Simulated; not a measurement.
# Sm4Al8Si8, PBE: a self-consistent calculation at fixed positions

Program: an electronic-structure code (development build), plane waves with its own PAW datasets. The cell is disordered. It was generated, and needn't be a real material.

## Input

Lengths are in Å, energies in eV and positions fractional. Keys for the starting density, mixing and convergence are left out.

```yaml
crystal:
  lattice:
    - [8.432664, 0.290173, -0.455023]
    - [-0.478993, 6.911374, -0.286476]
    - [0.773552, -0.342511, 8.021682]
  atoms:
    - { symbol: Sm, position: [0.072642, 0.431614, 0.421652] }
    - { symbol: Sm, position: [0.72893, 0.504311, 0.71452] }
    - { symbol: Sm, position: [0.067698, 0.398898, 0.963128] }
    - { symbol: Sm, position: [0.756745, 0.761572, 0.335463] }
    - { symbol: Al, position: [0.648925, 0.405626, 0.083863] }
    - { symbol: Al, position: [0.048754, 0.990584, 0.499052] }
    - { symbol: Al, position: [0.492071, 0.868799, 0.789903] }
    - { symbol: Al, position: [0.8178, 0.993022, 0.736149] }
    - { symbol: Al, position: [0.268143, 0.107954, 0.714501] }
    - { symbol: Al, position: [0.579982, 0.098043, 0.558131] }
    - { symbol: Al, position: [0.644509, 0.018652, 0.057621] }
    - { symbol: Al, position: [0.440866, 0.681564, 0.059253] }
    - { symbol: Si, position: [0.754271, 0.225486, 0.321136] }
    - { symbol: Si, position: [0.179079, 0.794132, 0.242609] }
    - { symbol: Si, position: [0.181399, 0.913047, 0.959182] }
    - { symbol: Si, position: [0.894582, 0.79217, 0.976485] }
    - { symbol: Si, position: [0.995367, 0.060425, 0.187291] }
    - { symbol: Si, position: [0.399599, 0.39273, 0.575963] }
    - { symbol: Si, position: [0.236388, 0.666388, 0.715412] }
    - { symbol: Si, position: [0.402044, 0.644568, 0.37531] }
kpoints:
  mp_grid: { grid: [2, 3, 3], shift: [0.0, 0.0, 0.0] }
magnetization:
  spin_polarized: false
scf:
  occupations: { method: fermi_dirac }
  lower_state_search: "off"
hamiltonian:
  pseudopotentials: { kind: paw }
  xc: pbe
basis:
  ecutwfc: 420
```

## Result

- Free energy: -42344.6623 eV per cell, -2117.2331 eV per atom (its zero depends on the PAW datasets)
- Energy extrapolated to zero smearing: -42342.9942 eV per cell
- Valence electrons: 120
- k-points at the start of the run: 10
- Spin: not polarised

Electrons near each atom are the smooth valence density's integral over a sphere (radii in Å: Sm 1.40, Al 1.40, Si 1.40). The spheres may overlap, only waves up to 11 Å⁻¹ are summed, and the values aren't ionic charges.

| Atom | Electrons |
|---|---|
| Sm 1 | 13.71 |
| Sm 2 | 13.68 |
| Sm 3 | 13.64 |
| Sm 4 | 13.72 |
| Al 5 | 1.96 |
| Al 6 | 2.03 |
| Al 7 | 2.14 |
| Al 8 | 1.98 |
| Al 9 | 2.08 |
| Al 10 | 2.08 |
| Al 11 | 2.02 |
| Al 12 | 2.01 |
| Si 13 | 3.25 |
| Si 14 | 3.32 |
| Si 15 | 3.35 |
| Si 16 | 3.27 |
| Si 17 | 3.41 |
| Si 18 | 3.28 |
| Si 19 | 3.18 |
| Si 20 | 3.16 |

Long-wave Fourier components of the smooth valence density, as the integral over the cell of the density times exp(-iG·r), in electrons:

| h k l | d, Å | Re | Im |
|---|---|---|---|
| 1 0 0 | 8.439 | 22.0 | 11.7 |
| 0 0 1 | 8.028 | -7.01 | -2.56 |
| 0 1 0 | 6.903 | -25.8 | 6.64 |
| 1 0 1 | 5.930 | 5.95 | -14.2 |
| 1 0 -1 | 5.709 | 3.97 | 1.33 |
| 0 1 -1 | 5.480 | -2.48 | 5.74 |
| 1 -1 0 | 5.421 | -0.18 | 9.80 |
| 1 1 0 | 5.269 | -20.6 | -9.24 |
| 0 1 1 | 5.018 | 14.0 | -11.6 |
| 1 -1 1 | 4.702 | 8.87 | -3.81 |
| 1 1 -1 | 4.497 | -6.59 | -9.72 |
| 1 1 1 | 4.318 | 13.9 | 3.20 |
| 1 -1 -1 | 4.308 | -18.5 | 6.00 |
| 2 0 0 | 4.220 | -9.45 | -18.8 |

This state isn't known to be the ground state. Spin polarisation was switched off, and a magnetic state may lie much lower.
